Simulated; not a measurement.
# Hf8Zn16, PBE: a self-consistent calculation at fixed positions

Program: an electronic-structure code (development build), plane waves with its own PAW datasets. The cell is a slab in vacuum. It was generated, and needn't be a real material.

## Input

Lengths are in Å, energies in eV and positions fractional. Keys for the starting density, mixing and convergence are left out.

```yaml
crystal:
  lattice:
    - [5.184537, 0.0, 0.0]
    - [2.604284, -4.565041, 0.0]
    - [0.0, 0.0, 32.25395156]
  atoms:
    - { symbol: Hf, position: [0.166866, 0.166621, 0.31302221] }
    - { symbol: Hf, position: [0.515825, 0.4763, 0.44192896] }
    - { symbol: Hf, position: [0.805467, 0.783433, 0.57913205] }
    - { symbol: Hf, position: [0.117661, 0.129024, 0.70968462] }
    - { symbol: Hf, position: [0.522578, 0.502322, 0.34815909] }
    - { symbol: Hf, position: [0.815255, 0.825071, 0.47948646] }
    - { symbol: Hf, position: [0.121604, 0.07398, 0.60469629] }
    - { symbol: Hf, position: [0.439417, 0.450724, 0.7364664] }
    - { symbol: Zn, position: [0.698173, 0.658683, 0.26894956] }
    - { symbol: Zn, position: [0.996147, 0.985464, 0.39280902] }
    - { symbol: Zn, position: [0.341874, 0.302034, 0.52797719] }
    - { symbol: Zn, position: [0.620979, 0.616738, 0.66193037] }
    - { symbol: Zn, position: [0.168348, 0.709777, 0.26649062] }
    - { symbol: Zn, position: [0.492225, 0.98907, 0.39271025] }
    - { symbol: Zn, position: [0.781535, 0.340808, 0.52261402] }
    - { symbol: Zn, position: [0.114232, 0.602908, 0.65894525] }
    - { symbol: Zn, position: [0.694703, 0.182298, 0.2635336] }
    - { symbol: Zn, position: [0.979641, 0.51799, 0.39849914] }
    - { symbol: Zn, position: [0.334682, 0.809981, 0.53061918] }
    - { symbol: Zn, position: [0.60518, 0.093144, 0.65366808] }
    - { symbol: Zn, position: [0.816551, 0.871965, 0.33454896] }
    - { symbol: Zn, position: [0.155514, 0.146641, 0.46459918] }
    - { symbol: Zn, position: [0.455669, 0.459061, 0.59770093] }
    - { symbol: Zn, position: [0.777185, 0.762968, 0.72472771] }
kpoints:
  mp_grid: { grid: [4, 4, 1], shift: [0.0, 0.5, 0.0] }
magnetization:
  spin_polarized: false
scf:
  occupations: { method: fermi_dirac }
  lower_state_search: "off"
hamiltonian:
  pseudopotentials: { kind: paw }
  xc: pbe
efield:
  axis: 3
  dipole_correction: true
  amplitude: 0.266
basis:
  ecutwfc: 420
```

## Result

- Free energy: -178874.5281 eV per cell, -7453.1053 eV per atom (its zero depends on the PAW datasets)
- Energy extrapolated to zero smearing: -178874.1250 eV per cell
- Valence electrons: 400
- k-points at the start of the run: 8
- Spin: not polarised

Electrons near each atom are the smooth valence density's integral over a sphere (radii in Å: Hf 1.40, Zn 1.40). The spheres may overlap, only waves up to 11 Å⁻¹ are summed, and the values aren't ionic charges.

| Atom | Electrons |
|---|---|
| Hf 1 | 23.87 |
| Hf 2 | 23.92 |
| Hf 3 | 23.96 |
| Hf 4 | 23.84 |
| Hf 5 | 23.95 |
| Hf 6 | 23.88 |
| Hf 7 | 23.96 |
| Hf 8 | 23.81 |
| Zn 9 | 11.35 |
| Zn 10 | 11.59 |
| Zn 11 | 11.50 |
| Zn 12 | 11.57 |
| Zn 13 | 11.31 |
| Zn 14 | 11.57 |
| Zn 15 | 11.55 |
| Zn 16 | 11.57 |
| Zn 17 | 11.25 |
| Zn 18 | 11.54 |
| Zn 19 | 11.57 |
| Zn 20 | 11.54 |
| Zn 21 | 11.64 |
| Zn 22 | 11.45 |
| Zn 23 | 11.57 |
| Zn 24 | 11.32 |

Long-wave Fourier components of the smooth valence density, as its integral over the cell times exp(-iG·r), in electrons:

| h k l | d, Å | Re | Im |
|---|---|---|---|
| 0 0 1 | 32.254 | -243 | 5.56 |
| 0 0 2 | 16.127 | -19.1 | 0.87 |
| 0 0 3 | 10.751 | 83.4 | -6.33 |
| 0 0 4 | 8.063 | 15.5 | -3.53 |
| 0 0 5 | 6.451 | -46.5 | 13.4 |
| 0 0 6 | 5.376 | -23.1 | 1.40 |
| 0 0 7 | 4.608 | 43.4 | -31.7 |
| 0 1 0 | 4.565 | -5.67 | 4.25 |
| 0 1 1 | 4.520 | 0.31 | -9.23 |
| 0 1 -1 | 4.520 | -6.11 | -8.98 |
| 1 1 0 | 4.513 | 16.5 | -5.23 |
| 1 0 0 | 4.503 | -10.6 | 7.89 |
| 1 1 1 | 4.470 | -6.59 | -3.18 |
| 1 1 -1 | 4.470 | -0.20 | 9.27 |

This state isn't known to be the ground state.
